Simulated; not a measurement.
# Au2Sn2, PBE: a self-consistent calculation at fixed positions

Program: an electronic-structure code (development build), plane waves with its own PAW datasets. The cell is a known structure type with other elements put in, then strained and with its atoms displaced. It was generated, and needn't be a real material.

## Input

Lengths are in Å, energies in eV and positions fractional. Keys for the starting density, mixing and convergence are left out.

```yaml
crystal:
  lattice:
    - [4.207767, 0.008372, 0.011935]
    - [-2.096633, 3.67812, -0.016377]
    - [0.015832, -0.015943, 5.515189]
  atoms:
    - { symbol: Au, position: [0.912254, 0.961381, 0.997939] }
    - { symbol: Au, position: [0.015803, 0.985951, 0.496189] }
    - { symbol: Sn, position: [0.308807, 0.639622, 0.248187] }
    - { symbol: Sn, position: [0.658371, 0.284816, 0.764803] }
kpoints:
  mp_grid: { grid: [5, 5, 3], shift: [0.0, 0.5, 0.5] }
magnetization:
  spin_polarized: false
scf:
  occupations: { method: fermi_dirac }
  lower_state_search: "off"
hamiltonian:
  pseudopotentials: { kind: paw }
  xc: pbe
basis:
  ecutwfc: 420
```

## Result

- Free energy: -38347.0742 eV per cell, -9586.7686 eV per atom (its zero depends on the PAW datasets)
- Energy extrapolated to zero smearing: -38347.0417 eV per cell
- Valence electrons: 66
- k-points at the start of the run: 38
- Spin: not polarised

Electrons near each atom are the smooth valence density's integral over a sphere (radii in Å: Au 1.40, Sn 1.40). The spheres may overlap, only waves up to 11 Å⁻¹ are summed, and the values aren't ionic charges.

| Atom | Electrons |
|---|---|
| Au 1 | 18.12 |
| Au 2 | 18.01 |
| Sn 3 | 12.33 |
| Sn 4 | 12.36 |

Long-wave Fourier components of the smooth valence density, as its integral over the cell times exp(-iG·r), in electrons:

| h k l | d, Å | Re | Im |
|---|---|---|---|
| 0 0 1 | 5.515 | 1.19 | -0.23 |
| 0 1 0 | 3.682 | 18.7 | 2.50 |
| 1 0 0 | 3.660 | 16.5 | 4.88 |
| 1 -1 0 | 3.647 | 15.0 | 3.11 |
| 0 1 -1 | 3.071 | -14.9 | -2.22 |
| 0 1 1 | 3.054 | 13.8 | 4.48 |
| 1 -1 1 | 3.053 | 12.0 | 3.54 |
| 1 0 1 | 3.052 | -16.9 | 6.35 |
| 1 0 -1 | 3.046 | 12.5 | 9.63 |
| 1 -1 -1 | 3.031 | -13.8 | 7.22 |
| 0 0 2 | 2.757 | 6.71 | 2.04 |
| 0 1 -2 | 2.213 | 20.1 | 3.37 |
| 1 -1 2 | 2.208 | 23.7 | -0.17 |
| 1 0 2 | 2.205 | 19.3 | 4.18 |

This state isn't known to be the ground state.
